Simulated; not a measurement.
# K2CuF4, ωPBEh: a self-consistent calculation at fixed positions

Program: an electronic-structure code (development build), plane waves with its own PAW datasets. The cell is a known structure type with other elements put in, then strained and with its atoms displaced. It was generated, and needn't be a real material.

## Input

Lengths are in Å, energies in eV and positions fractional. Keys for the starting density, mixing and convergence are left out.

```yaml
crystal:
  lattice:
    - [0.02412, 4.015063, -0.069091]
    - [4.104428, 0.02412, -0.060996]
    - [2.16374, 2.132258, -6.733223]
  atoms:
    - { symbol: K, position: [0.339115, 0.335796, 0.289865] }
    - { symbol: K, position: [0.655531, 0.643454, 0.707899] }
    - { symbol: Cu, position: [0.999597, 0.963831, 0.996462] }
    - { symbol: F, position: [0.489079, 0.000779, 0.997064] }
    - { symbol: F, position: [0.005008, 0.507067, 0.995893] }
    - { symbol: F, position: [0.154768, 0.163401, 0.697098] }
    - { symbol: F, position: [0.855029, 0.855213, 0.310251] }
kpoints:
  mp_grid: { grid: [3, 3, 2], shift: [0, 0, 0] }
magnetization:
  spin_polarized: false
scf:
  occupations: { method: fermi_dirac }
hamiltonian:
  pseudopotentials: { kind: paw }
  xc: wpbeh
basis:
  ecutwfc: 420
```

## Result

The hybrid ran on the mesh above. Its free energy and density were then corrected to a 5×5×3 mesh, by adding the change that a PBE run showed between the two meshes.

- Free energy: -12941.7492 eV per cell, -1848.8213 eV per atom (its zero depends on the PAW datasets)
- Valence electrons: 65
- k-points at the start of the run: 10
- Spin: not polarised

Electrons near each atom are the smooth valence density's integral over a sphere (radii in Å: K 1.40, Cu 1.40, F 0.96). The spheres may overlap, only waves up to 11 Å⁻¹ are summed, and the values aren't ionic charges.

| Atom | Electrons |
|---|---|
| K 1 | 7.82 |
| K 2 | 7.83 |
| Cu 3 | 18.77 |
| F 4 | 6.71 |
| F 5 | 6.75 |
| F 6 | 6.73 |
| F 7 | 6.72 |

Long-wave Fourier components of the smooth valence density, as its integral over the cell times exp(-iG·r), in electrons:

| h k l | d, Å | Re | Im |
|---|---|---|---|
| 0 0 1 | 6.663 | 22.5 | 0.77 |
| 0 1 1 | 3.954 | 14.4 | 2.94 |
| 0 1 0 | 3.889 | 15.4 | 2.95 |
| 1 0 1 | 3.879 | 14.5 | -0.76 |
| 1 0 0 | 3.807 | 16.4 | -0.90 |
| 0 0 2 | 3.332 | 8.00 | 1.46 |
| 0 1 2 | 3.059 | 12.3 | 5.92 |
| 1 0 2 | 3.029 | 12.7 | 1.33 |
| 0 1 -1 | 2.971 | 12.7 | 4.12 |
| 1 0 -1 | 2.929 | 13.1 | -0.69 |
| 1 1 1 | 2.885 | 23.5 | 3.01 |
| 1 -1 0 | 2.853 | 23.5 | -3.78 |
| 1 1 2 | 2.692 | -2.04 | 3.74 |
| 1 -1 1 | 2.626 | -2.75 | -3.34 |

This state isn't known to be the ground state.
